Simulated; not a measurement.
# FeO3La, PBE +U: a self-consistent calculation at fixed positions

Program: an electronic-structure code (development build), plane waves with its own PAW datasets. The cell is a known structure type with other elements put in, at an estimated volume. It was generated, and needn't be a real material.

## Input

Lengths are in Å, energies in eV and positions fractional. Keys for the starting density, mixing and convergence are left out.

```yaml
crystal:
  lattice:
    - [4.07483741, 0.0, 0.0]
    - [0.0, 4.07483741, 0.0]
    - [0.0, 0.0, 4.07483741]
  atoms:
    - { symbol: Fe, position: [0.0, 0.0, 0.0], spin: 5.0 }
    - { symbol: O, position: [0.5, 0.0, 0.0] }
    - { symbol: O, position: [0.0, 0.5, 0.0] }
    - { symbol: O, position: [0.0, 0.0, 0.5] }
    - { symbol: La, position: [0.5, 0.5, 0.5] }
kpoints:
  mp_grid: { grid: [5, 5, 5], shift: [0.0, 0.0, 0.0] }
magnetization:
  spin_polarized: true
scf:
  occupations: { method: fermi_dirac, width: 0.0312 }
hamiltonian:
  pseudopotentials: { kind: paw }
  xc: pbe
  hubbard:
    projectors: all-electron-ortho-atomic
    sites: [{ species: Fe, l: d, u_eff: 2.07 }]
basis:
  ecutwfc: 420
```

## Result

- Free energy: -12435.5050 eV per cell, -2487.1010 eV per atom (its zero depends on the PAW datasets)
- Energy extrapolated to zero smearing: -12435.5011 eV per cell
- Valence electrons: 45
- k-points at the start of the run: 10
- Spin: collinear
- Total spin moment of the cell: about 4.8 μB

Electrons near each atom are the smooth valence density's integral over a sphere (radii in Å: Fe 1.40, O 0.95, La 1.40). The spheres may overlap, only waves up to 11 Å⁻¹ are summed, and the values aren't ionic charges. The spin moments are the program's own, from other spheres that don't overlap.

| Atom | Electrons | Spin moment, μB |
|---|---|---|
| Fe 1 | 15.74 | 3.81 |
| O 2 | 5.64 | 0.20 |
| O 3 | 5.64 | 0.20 |
| O 4 | 5.64 | 0.20 |
| La 5 | 8.00 | 0.00 |

Eigenvalues of the Hubbard occupation matrices (spin up; spin down):

- Fe 1 3d: 0.98 0.98 1.00 1.00 1.00; 0.16 0.16 0.16 0.24 0.24

Long-wave Fourier components of the smooth valence density, as the integral over the cell of the density times exp(-iG·r), in electrons:

| h k l | d, Å | Re | Im |
|---|---|---|---|
| 0 0 1 | 4.075 | 12.1 | 0.00 |
| 0 1 0 | 4.075 | 12.1 | 0.00 |
| 1 0 0 | 4.075 | 12.1 | 0.00 |
| 0 1 1 | 2.881 | 10.2 | 0.00 |
| 0 1 -1 | 2.881 | 10.2 | 0.00 |
| 1 0 1 | 2.881 | 10.2 | 0.00 |
| 1 0 -1 | 2.881 | 10.2 | 0.00 |
| 1 1 0 | 2.881 | 10.2 | 0.00 |
| 1 -1 0 | 2.881 | 10.2 | 0.00 |
| 1 1 1 | 2.353 | -3.90 | 0.00 |
| 1 1 -1 | 2.353 | -3.90 | 0.00 |
| 1 -1 1 | 2.353 | -3.90 | 0.00 |
| 1 -1 -1 | 2.353 | -3.90 | 0.00 |
| 0 0 2 | 2.037 | 19.2 | 0.00 |

This state isn't known to be the ground state.
